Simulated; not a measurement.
# F6Al2, BLYP: a self-consistent calculation at fixed positions

Program: an electronic-structure code (development build), plane waves with its own PAW datasets. The cell is a known structure type with other elements put in, at an estimated volume. It was generated, and needn't be a real material.

## Input

Lengths are in Å, energies in eV and positions fractional. Keys for the starting density, mixing and convergence are left out.

```yaml
crystal:
  lattice:
    - [2.377118, 4.113532, 0.0]
    - [2.377118, -4.113532, 0.0]
    - [1.547764, 0.0, -4.693743]
  atoms:
    - { symbol: F, position: [0.42689, 0.06951, 0.2248] }
    - { symbol: F, position: [0.93049, 0.57311, 0.7752] }
    - { symbol: F, position: [0.57311, 0.93049, 0.7752] }
    - { symbol: F, position: [0.06951, 0.42689, 0.2248] }
    - { symbol: F, position: [0.2147, 0.2147, 0.7737] }
    - { symbol: F, position: [0.7853, 0.7853, 0.2263] }
    - { symbol: Al, position: [0.1662, 0.8338, 0.0] }
    - { symbol: Al, position: [0.8338, 0.1662, 0.0] }
kpoints:
  mp_grid: { grid: [5, 5, 4], shift: [0.0, 0.0, 0.0] }
magnetization:
  spin_polarized: false
scf:
  occupations: { method: fermi_dirac }
  lower_state_search: "off"
hamiltonian:
  pseudopotentials: { kind: paw }
  xc: blyp
basis:
  ecutwfc: 420
```

## Result

- Free energy: -5957.4050 eV per cell, -744.6756 eV per atom (its zero depends on the PAW datasets)
- Energy extrapolated to zero smearing: -5957.4050 eV per cell
- Valence electrons: 48
- k-points at the start of the run: 33
- Spin: not polarised

Electrons near each atom are the smooth valence density's integral over a sphere (radii in Å: F 0.96, Al 1.40). The spheres may overlap, only waves up to 11 Å⁻¹ are summed, and the values aren't ionic charges.

| Atom | Electrons |
|---|---|
| F 1 | 6.78 |
| F 2 | 6.78 |
| F 3 | 6.78 |
| F 4 | 6.78 |
| F 5 | 6.78 |
| F 6 | 6.78 |
| Al 7 | 4.02 |
| Al 8 | 4.02 |

Long-wave Fourier components of the smooth valence density, as the integral over the cell of the density times exp(-iG·r), in electrons:

| h k l | d, Å | Re | Im |
|---|---|---|---|
| 0 0 1 | 4.694 | 8.37 | 0.00 |
| 1 -1 0 | 4.114 | -4.01 | 0.00 |
| 0 1 0 | 3.958 | 3.69 | 0.00 |
| 1 0 0 | 3.958 | 3.69 | 0.00 |
| 0 1 1 | 3.543 | 2.37 | 0.00 |
| 1 0 1 | 3.543 | 2.37 | 0.00 |
| 1 -1 1 | 3.094 | -0.99 | 0.00 |
| 1 -1 -1 | 3.094 | -0.99 | 0.00 |
| 0 1 -1 | 2.684 | -0.51 | 0.00 |
| 1 0 -1 | 2.684 | -0.51 | 0.00 |
| 0 0 2 | 2.347 | -26.3 | 0.00 |
| 1 -2 0 | 2.344 | 1.77 | 0.00 |
| 2 -1 0 | 2.344 | 1.77 | 0.00 |
| 1 1 1 | 2.341 | -0.57 | 0.00 |

This state isn't known to be the ground state.
